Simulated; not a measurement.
# Sb3Ir3, PBEsol with spin-orbit coupling: a self-consistent calculation at fixed positions

Program: an electronic-structure code (development build), plane waves with its own PAW datasets. The cell is a known structure type with other elements put in, then strained and with its atoms displaced. It was generated, and needn't be a real material.

## Input

Lengths are in Å, energies in eV and positions fractional. Keys for the starting density, mixing and convergence are left out.

```yaml
crystal:
  lattice:
    - [2.79593, 4.607567, -0.006011]
    - [-2.681348, 4.541413, -0.080717]
    - [0.061831, -0.041443, 4.416394]
  atoms:
    - { symbol: Sb, position: [0.503445, 0.553995, 0.00582] }
    - { symbol: Sb, position: [0.513891, 0.976906, 0.029271] }
    - { symbol: Sb, position: [0.022717, 0.500832, 0.021769] }
    - { symbol: Ir, position: [0.99448, 0.020956, 0.989407], spin: 1, spin_axis: [0.014, -0.00938, 0.99986] }
    - { symbol: Ir, position: [0.352252, 0.346612, 0.465755], spin: 1, spin_axis: [0.014, -0.00938, 0.99986] }
    - { symbol: Ir, position: [0.674725, 0.643809, 0.494779], spin: 1, spin_axis: [0.014, -0.00938, 0.99986] }
kpoints:
  mp_grid: { grid: [4, 4, 4], shift: [0.5, 0.5, 0.0] }
magnetization:
  noncollinear: true
  spin_orbit: true
scf:
  occupations: { method: fermi_dirac }
hamiltonian:
  pseudopotentials: { kind: paw_fr }
  xc: pbesol
basis:
  ecutwfc: 420
```

## Result

- Free energy: -54711.7326 eV per cell, -9118.6221 eV per atom (its zero depends on the PAW datasets)
- Energy extrapolated to zero smearing: -54711.6517 eV per cell
- Valence electrons: 96
- k-points at the start of the run: 64
- Spin: spinor wavefunctions, with every site's spin moment under 0.01 μB

Electrons near each atom are the smooth valence density's integral over a sphere (radii in Å: Sb 1.40, Ir 1.40). The spheres may overlap, only waves up to 11 Å⁻¹ are summed, and the values aren't ionic charges.

| Atom | Electrons |
|---|---|
| Sb 1 | 14.03 |
| Sb 2 | 13.89 |
| Sb 3 | 13.72 |
| Ir 4 | 16.09 |
| Ir 5 | 16.09 |
| Ir 6 | 16.23 |

Long-wave Fourier components of the smooth valence density, as the integral over the cell of the density times exp(-iG·r), in electrons:

| h k l | d, Å | Re | Im |
|---|---|---|---|
| 1 0 0 | 4.750 | -12.5 | 1.28 |
| 0 1 0 | 4.646 | -13.6 | 3.38 |
| 1 1 0 | 4.573 | -8.52 | -3.83 |
| 0 0 1 | 4.415 | 20.7 | -6.49 |
| 1 0 1 | 3.257 | 10.9 | 1.97 |
| 0 1 -1 | 3.255 | 15.3 | 1.13 |
| 1 0 -1 | 3.211 | 13.9 | -4.13 |
| 1 1 -1 | 3.207 | 6.69 | -7.91 |
| 0 1 1 | 3.148 | 12.6 | 5.36 |
| 1 1 1 | 3.146 | 10.3 | 0.53 |
| 1 -1 0 | 2.737 | 18.6 | 5.03 |
| 2 1 0 | 2.692 | 19.1 | 2.14 |
| 1 2 0 | 2.636 | 19.3 | -0.08 |
| 2 0 0 | 2.375 | 22.0 | -1.99 |

This state isn't known to be the ground state.
